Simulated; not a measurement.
# SnB2O6Mg, a composed functional: a self-consistent calculation at fixed positions

Program: an electronic-structure code (development build), plane waves with its own PAW datasets. The cell is a slab in vacuum. It was generated, and needn't be a real material.

## Input

Lengths are in Å, energies in eV and positions fractional. Keys for the starting density, mixing and convergence are left out.

```yaml
crystal:
  lattice:
    - [4.839081, 0.0, 0.0]
    - [2.330743, -4.216644, 0.0]
    - [0.0, 0.0, 15.983329]
  atoms:
    - { symbol: Sn, position: [0.37341, 0.356554, 0.130814] }
    - { symbol: B, position: [0.025239, 0.006169, 0.230597] }
    - { symbol: B, position: [0.710178, 0.690367, 0.030318] }
    - { symbol: O, position: [0.759971, 0.287363, 0.208698] }
    - { symbol: O, position: [0.312987, 0.010645, 0.2022] }
    - { symbol: O, position: [0.034267, 0.756526, 0.210028] }
    - { symbol: O, position: [0.951538, 0.413251, 0.051822] }
    - { symbol: O, position: [0.413218, 0.704758, 0.056359] }
    - { symbol: O, position: [0.698898, 0.957792, 0.054955] }
    - { symbol: Mg, position: [0.705653, 0.666938, 0.292552] }
kpoints:
  mp_grid: { grid: [4, 4, 1], shift: [0.5, 0.0, 0.0] }
magnetization:
  spin_polarized: false
scf:
  occupations: { method: cold, width: 0.0445 }
  lower_state_search: "off"
hamiltonian:
  pseudopotentials: { kind: paw }
  xc: { exchange: r2scan, correlation: pbesol }
basis:
  ecutwfc: 500
```

## Result

- Free energy: -11709.1166 eV per cell, -1170.9117 eV per atom (its zero depends on the PAW datasets)
- Energy extrapolated to zero smearing: -11709.1165 eV per cell
- Valence electrons: 66
- k-points at the start of the run: 8
- Spin: not polarised

Electrons near each atom are the smooth valence density's integral over a sphere (radii in Å: Sn 1.40, B 1.15, O 0.95, Mg 1.40). The spheres may overlap, only waves up to 11 Å⁻¹ are summed, and the values aren't ionic charges.

| Atom | Electrons |
|---|---|
| Sn 1 | 12.04 |
| B 2 | 5.67 |
| B 3 | 5.40 |
| O 4 | 5.90 |
| O 5 | 5.80 |
| O 6 | 6.04 |
| O 7 | 5.83 |
| O 8 | 5.72 |
| O 9 | 5.87 |
| Mg 10 | 8.69 |

Long-wave Fourier components of the smooth valence density, as its integral over the cell times exp(-iG·r), in electrons:

| h k l | d, Å | Re | Im |
|---|---|---|---|
| 0 0 1 | 15.983 | 31.7 | -45.9 |
| 0 0 2 | 7.992 | -10.2 | -29.6 |
| 0 0 3 | 5.328 | -5.08 | -2.94 |
| 1 0 0 | 4.235 | -5.50 | 4.90 |
| 0 1 0 | 4.217 | -5.57 | 3.94 |
| 1 1 0 | 4.159 | -4.83 | -1.39 |
| 1 0 1 | 4.094 | -1.66 | 0.77 |
| 1 0 -1 | 4.094 | -7.27 | -4.72 |
| 0 1 1 | 4.077 | -0.70 | 0.64 |
| 0 1 -1 | 4.077 | -5.34 | -5.12 |
| 1 1 1 | 4.025 | -2.79 | 5.31 |
| 1 1 -1 | 4.025 | -0.98 | 1.93 |
| 0 0 4 | 3.996 | 7.59 | -7.26 |
| 1 0 2 | 3.742 | -11.2 | 3.68 |

This state isn't known to be the ground state.
